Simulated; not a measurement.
# Fe4C4O12, PBE +U: a self-consistent calculation at fixed positions

Program: an electronic-structure code (development build), plane waves with its own PAW datasets. The cell matches entry 9014237 of the Crystallography Open Database, at 1.047 times its volume per atom.

## Input

Lengths are in Å, energies in eV and positions fractional. Keys for the starting density, mixing and convergence are left out.

```yaml
crystal:
  lattice:
    - [0.0, 2.68464867, 9.66752988]
    - [-2.32498001, -1.34233449, 9.66752988]
    - [2.32498001, -1.34233449, 9.66752988]
  atoms:
    - { symbol: Fe, position: [0.0, 0.0, 0.0] }
    - { symbol: Fe, position: [0.5, 0.5, 0.5] }
    - { symbol: Fe, position: [0.25, 0.25, 0.25] }
    - { symbol: Fe, position: [0.75, 0.75, 0.75] }
    - { symbol: C, position: [0.125, 0.125, 0.125] }
    - { symbol: C, position: [0.625, 0.625, 0.625] }
    - { symbol: C, position: [0.375, 0.375, 0.375] }
    - { symbol: C, position: [0.875, 0.875, 0.875] }
    - { symbol: O, position: [0.125, 0.8471, 0.4029] }
    - { symbol: O, position: [0.625, 0.3471, 0.9029] }
    - { symbol: O, position: [0.4029, 0.125, 0.8471] }
    - { symbol: O, position: [0.9029, 0.625, 0.3471] }
    - { symbol: O, position: [0.3471, 0.9029, 0.625] }
    - { symbol: O, position: [0.8471, 0.4029, 0.125] }
    - { symbol: O, position: [0.375, 0.6529, 0.0971] }
    - { symbol: O, position: [0.875, 0.1529, 0.5971] }
    - { symbol: O, position: [0.0971, 0.375, 0.6529] }
    - { symbol: O, position: [0.5971, 0.875, 0.1529] }
    - { symbol: O, position: [0.1529, 0.5971, 0.875] }
    - { symbol: O, position: [0.6529, 0.0971, 0.375] }
kpoints:
  mp_grid: { grid: [5, 5, 5], shift: [0.5, 0.5, 0.5] }
magnetization:
  spin_polarized: true
scf:
  occupations: { method: fermi_dirac, width: 0.1358 }
hamiltonian:
  pseudopotentials: { kind: paw }
  xc: pbe
  hubbard:
    projectors: all-electron-ortho-atomic
    sites:
      - { species: Fe, l: d, u_eff: 4.48 }
      - { species: O, l: p, u_eff: 3.4 }
basis:
  ecutwfc: 420
```

## Result

- Free energy: -25708.1661 eV per cell, -1285.4083 eV per atom (its zero depends on the PAW datasets)
- Energy extrapolated to zero smearing: -25708.1661 eV per cell
- Valence electrons: 152
- k-points at the start of the run: 63 (the crystal's symmetry wasn't imposed)
- Spin: collinear
- Total spin moment of the cell: about 0.0 μB

Electrons near each atom are the smooth valence density's integral over a sphere (radii in Å: Fe 1.40, C 1.06, O 0.95). The spheres may overlap, only waves up to 11 Å⁻¹ are summed, and the values aren't ionic charges. The spin moments are the program's own, from other spheres that don't overlap.

| Atom | Electrons | Spin moment, μB |
|---|---|---|
| Fe 1 | 15.50 | -3.46 |
| Fe 2 | 15.50 | -3.46 |
| Fe 3 | 15.50 | 3.46 |
| Fe 4 | 15.50 | 3.46 |
| C 5 | 5.85 | 0.00 |
| C 6 | 5.85 | 0.00 |
| C 7 | 5.85 | 0.00 |
| C 8 | 5.85 | 0.00 |
| O 9 | 6.04 | 0.00 |
| O 10 | 6.04 | 0.00 |
| O 11 | 6.04 | 0.00 |
| O 12 | 6.04 | 0.00 |
| O 13 | 6.04 | 0.00 |
| O 14 | 6.04 | 0.00 |
| O 15 | 6.04 | 0.00 |
| O 16 | 6.04 | 0.00 |
| O 17 | 6.04 | 0.00 |
| O 18 | 6.04 | 0.00 |
| O 19 | 6.04 | 0.00 |
| O 20 | 6.04 | 0.00 |

Long-wave Fourier components of the smooth valence density, as its integral over the cell times exp(-iG·r), in electrons:

| h k l | d, Å | Re | Im |
|---|---|---|---|
| 0 1 0 | 3.989 | -0.02 | 0.00 |
| 0 0 1 | 3.989 | 0.03 | 0.00 |
| 0 1 1 | 3.880 | 0.03 | 0.00 |
| 1 0 1 | 3.880 | -0.03 | 0.00 |
| 1 2 1 | 3.521 | 26.9 | 0.00 |
| 1 1 2 | 3.521 | 26.9 | 0.00 |
| 2 1 1 | 3.521 | 26.9 | 0.00 |
| 1 2 2 | 3.308 | -0.05 | 0.00 |
| 2 2 1 | 3.308 | -0.04 | 0.00 |
| 2 1 2 | 3.308 | 0.09 | 0.00 |
| 2 3 2 | 2.888 | -0.14 | 0.00 |
| 2 2 3 | 2.888 | 0.12 | 0.00 |
| 2 3 3 | 2.694 | 60.2 | 0.00 |
| 3 3 2 | 2.694 | 60.2 | 0.00 |

This state isn't known to be the ground state.
